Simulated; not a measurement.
# KCuGa3, LDA +U: a self-consistent calculation at fixed positions

Program: an electronic-structure code (development build), plane waves with its own PAW datasets. The cell is a slab in vacuum. It was generated, and needn't be a real material.

## Input

Lengths are in Å, energies in eV and positions fractional. Keys for the starting density, mixing and convergence are left out.

```yaml
crystal:
  lattice:
    - [6.178589, 0.0, 0.0]
    - [-0.028285, 6.320769, 0.0]
    - [0.0, 0.0, 13.894975]
  atoms:
    - { symbol: K, position: [0.393503, 0.384284, 0.114202] }
    - { symbol: Cu, position: [0.876304, 0.236762, 0.143695] }
    - { symbol: Ga, position: [0.131272, 0.885884, 0.108477] }
    - { symbol: Ga, position: [0.650782, 0.845367, 0.093216] }
    - { symbol: Ga, position: [0.886027, 0.542714, 0.048517] }
kpoints:
  mp_grid: { grid: [3, 3, 1], shift: [0.5, 0.5, 0.0] }
magnetization:
  spin_polarized: false
scf:
  occupations: { method: gaussian, width: 0.014 }
  lower_state_search: "off"
hamiltonian:
  pseudopotentials: { kind: paw }
  xc: lda
  hubbard:
    projectors: all-electron-ortho-atomic
    sites: [{ species: Cu, l: d, u_eff: 1.45 }]
basis:
  ecutwfc: 420
```

## Result

- Free energy: -19168.6944 eV per cell, -3833.7389 eV per atom (its zero depends on the PAW datasets)
- Energy extrapolated to zero smearing: -19168.6937 eV per cell
- Valence electrons: 67
- k-points at the start of the run: 5
- Spin: not polarised

Electrons near each atom are the smooth valence density's integral over a sphere (radii in Å: K 1.40, Cu 1.40, Ga 1.40). The spheres may overlap, only waves up to 11 Å⁻¹ are summed, and the values aren't ionic charges.

| Atom | Electrons |
|---|---|
| K 1 | 7.83 |
| Cu 2 | 18.27 |
| Ga 3 | 11.68 |
| Ga 4 | 11.75 |
| Ga 5 | 11.92 |

Eigenvalues of the Hubbard occupation matrices (for one spin):

- Cu 2 3d: 0.97 0.98 0.98 0.99 0.99

Long-wave Fourier components of the smooth valence density, as its integral over the cell times exp(-iG·r), in electrons:

| h k l | d, Å | Re | Im |
|---|---|---|---|
| 0 0 1 | 13.895 | 50.7 | -39.2 |
| 0 0 2 | 6.947 | 13.8 | -54.8 |
| 0 1 0 | 6.321 | -0.01 | -2.08 |
| 1 0 0 | 6.178 | 16.8 | 16.5 |
| 0 1 1 | 5.753 | -7.63 | -0.98 |
| 0 1 -1 | 5.753 | 4.27 | 5.57 |
| 1 0 1 | 5.646 | 21.0 | 2.76 |
| 1 0 -1 | 5.646 | 3.36 | 22.5 |
| 0 1 2 | 4.675 | -9.43 | 6.65 |
| 0 1 -2 | 4.675 | -1.74 | 14.7 |
| 0 0 3 | 4.632 | -19.4 | -41.9 |
| 1 0 2 | 4.617 | 14.0 | -8.19 |
| 1 0 -2 | 4.617 | -9.51 | 16.8 |
| 1 -1 0 | 4.428 | -6.17 | 2.80 |

This state isn't known to be the ground state.
